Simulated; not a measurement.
# Cr8P8, a composed functional: a self-consistent calculation at fixed positions

Program: an electronic-structure code (development build), plane waves with its own PAW datasets. The cell is a known structure type with other elements put in, at an estimated volume. It was generated, and needn't be a real material.

## Input

Lengths are in Å, energies in eV and positions fractional. Keys for the starting density, mixing and convergence are left out.

```yaml
crystal:
  lattice:
    - [5.564227, 0.0, 0.0]
    - [0.0, 4.924271, 0.0]
    - [0.741512, 0.0, 9.0132]
  atoms:
    - { symbol: Cr, position: [0.8852, 0.3876, 0.3299] }
    - { symbol: Cr, position: [0.6148, 0.8876, 0.1701] }
    - { symbol: Cr, position: [0.1148, 0.6124, 0.6701] }
    - { symbol: Cr, position: [0.3852, 0.1124, 0.8299] }
    - { symbol: Cr, position: [0.1964, 0.6597, 0.0293] }
    - { symbol: Cr, position: [0.3036, 0.1597, 0.4707] }
    - { symbol: Cr, position: [0.8036, 0.3403, 0.9707] }
    - { symbol: Cr, position: [0.6964, 0.8403, 0.5293] }
    - { symbol: P, position: [0.02452, 0.8952, 0.29198] }
    - { symbol: P, position: [0.47548, 0.3952, 0.20802] }
    - { symbol: P, position: [0.97548, 0.1048, 0.70802] }
    - { symbol: P, position: [0.52452, 0.6048, 0.79198] }
    - { symbol: P, position: [0.19248, 0.1565, 0.11252] }
    - { symbol: P, position: [0.30752, 0.6565, 0.38748] }
    - { symbol: P, position: [0.80752, 0.8435, 0.88748] }
    - { symbol: P, position: [0.69248, 0.3435, 0.61252] }
kpoints:
  mp_grid: { grid: [3, 4, 2], shift: [0.0, 0.0, 0.0] }
magnetization:
  spin_polarized: false
scf:
  occupations: { method: fermi_dirac }
  lower_state_search: "off"
hamiltonian:
  pseudopotentials: { kind: paw }
  xc: { exchange: { rpbe: 0.33, b88: 0.67 }, correlation: pbesol }
basis:
  ecutwfc: 420
```

## Result

- Free energy: -33182.3698 eV per cell, -2073.8981 eV per atom (its zero depends on the PAW datasets)
- Energy extrapolated to zero smearing: -33181.8339 eV per cell
- Valence electrons: 152
- k-points at the start of the run: 12
- Spin: not polarised

Electrons near each atom are the smooth valence density's integral over a sphere (radii in Å: Cr 1.40, P 1.39). The spheres may overlap, only waves up to 11 Å⁻¹ are summed, and the values aren't ionic charges.

| Atom | Electrons |
|---|---|
| Cr 1 | 13.11 |
| Cr 2 | 13.11 |
| Cr 3 | 13.11 |
| Cr 4 | 13.11 |
| Cr 5 | 13.16 |
| Cr 6 | 13.16 |
| Cr 7 | 13.16 |
| Cr 8 | 13.16 |
| P 9 | 4.94 |
| P 10 | 4.94 |
| P 11 | 4.94 |
| P 12 | 4.94 |
| P 13 | 4.89 |
| P 14 | 4.89 |
| P 15 | 4.89 |
| P 16 | 4.89 |

Long-wave Fourier components of the smooth valence density, as the integral over the cell of the density times exp(-iG·r), in electrons:

| h k l | d, Å | Re | Im |
|---|---|---|---|
| 1 0 1 | 4.906 | 7.49 | 0.00 |
| 1 0 -1 | 4.559 | -10.8 | 0.00 |
| 0 0 2 | 4.507 | 9.41 | 0.00 |
| 0 1 1 | 4.321 | -4.75 | 0.00 |
| 0 1 -1 | 4.321 | -4.75 | 0.00 |
| 1 1 0 | 3.682 | -21.8 | 0.00 |
| 1 -1 0 | 3.682 | -21.8 | 0.00 |
| 1 1 1 | 3.475 | 6.17 | 0.00 |
| 1 -1 1 | 3.475 | -6.17 | 0.00 |
| 1 1 -1 | 3.345 | 29.5 | 0.00 |
| 1 -1 -1 | 3.345 | -29.5 | 0.00 |
| 0 1 2 | 3.325 | 24.3 | 0.00 |
| 0 1 -2 | 3.325 | -24.3 | 0.00 |
| 1 1 2 | 2.931 | 20.2 | 0.00 |

This state isn't known to be the ground state. Spin polarisation was switched off, and a magnetic state may lie much lower.
